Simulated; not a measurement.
# Nb4Pt4Si4, PBE: a self-consistent calculation at fixed positions

Program: an electronic-structure code (development build), plane waves with its own PAW datasets. The cell matches entry 1522281 of the Crystallography Open Database, at 1.045 times its volume per atom.

## Input

Lengths are in Å, energies in eV and positions fractional. Keys for the starting density, mixing and convergence are left out.

```yaml
crystal:
  lattice:
    - [6.505258, 0.0, 0.0]
    - [0.0, 3.87312, 0.0]
    - [0.0, 0.0, 7.464152]
  atoms:
    - { symbol: Nb, position: [0.0264, 0.25, 0.1687] }
    - { symbol: Nb, position: [0.4736, 0.75, 0.6687] }
    - { symbol: Nb, position: [0.5264, 0.25, 0.3313] }
    - { symbol: Nb, position: [0.9736, 0.75, 0.8313] }
    - { symbol: Pt, position: [0.1506, 0.25, 0.5637] }
    - { symbol: Pt, position: [0.3494, 0.75, 0.0637] }
    - { symbol: Pt, position: [0.6506, 0.25, 0.9363] }
    - { symbol: Pt, position: [0.8494, 0.75, 0.4363] }
    - { symbol: Si, position: [0.7706, 0.25, 0.6308] }
    - { symbol: Si, position: [0.7294, 0.75, 0.1308] }
    - { symbol: Si, position: [0.2706, 0.25, 0.8692] }
    - { symbol: Si, position: [0.2294, 0.75, 0.3692] }
kpoints:
  mp_grid: { grid: [3, 5, 3], shift: [0.0, 0.0, 0.5] }
magnetization:
  spin_polarized: false
scf:
  occupations: { method: fermi_dirac }
  lower_state_search: "off"
hamiltonian:
  pseudopotentials: { kind: paw }
  xc: pbe
basis:
  ecutwfc: 420
```

## Result

- Free energy: -70854.1671 eV per cell, -5904.5139 eV per atom (its zero depends on the PAW datasets)
- Energy extrapolated to zero smearing: -70854.0512 eV per cell
- Valence electrons: 140
- k-points at the start of the run: 12
- Spin: not polarised

Electrons near each atom are the smooth valence density's integral over a sphere (radii in Å: Nb 1.40, Pt 1.40, Si 1.40). The spheres may overlap, only waves up to 11 Å⁻¹ are summed, and the values aren't ionic charges.

| Atom | Electrons |
|---|---|
| Nb 1 | 11.26 |
| Nb 2 | 11.26 |
| Nb 3 | 11.26 |
| Nb 4 | 11.26 |
| Pt 5 | 17.28 |
| Pt 6 | 17.28 |
| Pt 7 | 17.28 |
| Pt 8 | 17.28 |
| Si 9 | 3.94 |
| Si 10 | 3.94 |
| Si 11 | 3.94 |
| Si 12 | 3.94 |

Long-wave Fourier components of the smooth valence density, as its integral over the cell times exp(-iG·r), in electrons:

| h k l | d, Å | Re | Im |
|---|---|---|---|
| 1 0 1 | 4.904 | -13.3 | 0.00 |
| 1 0 -1 | 4.904 | -13.3 | 0.00 |
| 0 0 2 | 3.732 | 18.0 | 0.00 |
| 0 1 1 | 3.438 | -3.70 | 0.00 |
| 0 1 -1 | 3.438 | 3.70 | 0.00 |
| 2 0 0 | 3.253 | 7.88 | 0.00 |
| 1 0 2 | 3.237 | -25.9 | 0.00 |
| 1 0 -2 | 3.237 | 25.9 | 0.00 |
| 1 1 1 | 3.039 | 27.5 | 0.00 |
| 1 1 -1 | 3.039 | 27.5 | 0.00 |
| 1 -1 1 | 3.039 | -27.5 | 0.00 |
| 1 -1 -1 | 3.039 | -27.5 | 0.00 |
| 2 0 1 | 2.982 | 7.57 | 0.00 |
| 2 0 -1 | 2.982 | -7.57 | 0.00 |

This state isn't known to be the ground state.
